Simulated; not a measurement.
# C6Tb2Al6, r2SCAN: a self-consistent calculation at fixed positions

Program: an electronic-structure code (development build), plane waves with its own PAW datasets. The cell is a known structure type with other elements put in, at an estimated volume. It was generated, and needn't be a real material.

## Input

Lengths are in Å, energies in eV and positions fractional. Keys for the starting density, mixing and convergence are left out.

```yaml
crystal:
  lattice:
    - [3.447335, 0.0, 0.0]
    - [-1.723667, 2.985484, 0.0]
    - [0.0, 0.0, 17.237702]
  atoms:
    - { symbol: C, position: [0.3333, 0.6667, 0.25] }
    - { symbol: C, position: [0.6666, 0.3333, 0.75] }
    - { symbol: C, position: [0.3333, 0.6667, 0.5876] }
    - { symbol: C, position: [0.6666, 0.3333, 0.0876] }
    - { symbol: C, position: [0.3333, 0.6667, 0.9124] }
    - { symbol: C, position: [0.6667, 0.3334, 0.4124] }
    - { symbol: Tb, position: [0.0, 0.0, 0.0] }
    - { symbol: Tb, position: [0.0, 0.0, 0.5] }
    - { symbol: Al, position: [0.3333, 0.6667, 0.1293] }
    - { symbol: Al, position: [0.6666, 0.3333, 0.6293] }
    - { symbol: Al, position: [0.3333, 0.6667, 0.3707] }
    - { symbol: Al, position: [0.6667, 0.3334, 0.8707] }
    - { symbol: Al, position: [0.3333, 0.6667, 0.75] }
    - { symbol: Al, position: [0.6666, 0.3333, 0.25] }
kpoints:
  mp_grid: { grid: [6, 6, 1], shift: [0.0, 0.0, 0.0] }
magnetization:
  spin_polarized: false
scf:
  occupations: { method: gaussian, width: 0.2012 }
  lower_state_search: standard
hamiltonian:
  pseudopotentials: { kind: paw }
  xc: r2scan
basis:
  ecutwfc: 500
```

## Result

- Free energy: -24660.1424 eV per cell, -1761.4387 eV per atom (its zero depends on the PAW datasets)
- Energy extrapolated to zero smearing: -24660.1417 eV per cell
- Valence electrons: 80
- k-points at the start of the run: 20
- Spin: not polarised

Electrons near each atom are the smooth valence density's integral over a sphere (radii in Å: C 1.06, Tb 1.40, Al 1.40). The spheres may overlap, only waves up to 11 Å⁻¹ are summed, and the values aren't ionic charges.

| Atom | Electrons |
|---|---|
| C 1 | 4.07 |
| C 2 | 4.07 |
| C 3 | 3.85 |
| C 4 | 3.85 |
| C 5 | 3.85 |
| C 6 | 3.85 |
| Tb 7 | 17.06 |
| Tb 8 | 17.06 |
| Al 9 | 2.64 |
| Al 10 | 2.64 |
| Al 11 | 2.64 |
| Al 12 | 2.64 |
| Al 13 | 2.71 |
| Al 14 | 2.71 |

Long-wave Fourier components of the smooth valence density, as its integral over the cell times exp(-iG·r), in electrons:

| h k l | d, Å | Re | Im |
|---|---|---|---|
| 0 0 2 | 8.619 | 29.1 | 0.00 |
| 0 0 4 | 4.309 | 25.4 | 0.00 |
| 0 1 0 | 2.986 | 14.1 | 0.00 |
| 1 0 0 | 2.986 | 14.1 | 0.00 |
| 1 -1 0 | 2.986 | 14.1 | 0.00 |
| 0 1 1 | 2.942 | 0.28 | 0.00 |
| 0 1 -1 | 2.942 | -0.28 | 0.00 |
| 1 0 1 | 2.942 | -0.27 | 0.00 |
| 1 0 -1 | 2.942 | 0.29 | 0.00 |
| 1 -1 1 | 2.942 | 0.27 | 0.00 |
| 1 -1 -1 | 2.942 | -0.29 | 0.00 |
| 0 0 6 | 2.873 | 7.33 | 0.00 |
| 0 1 2 | 2.821 | 22.7 | 0.00 |
| 0 1 -2 | 2.821 | 22.7 | 0.00 |

This state isn't known to be the ground state.
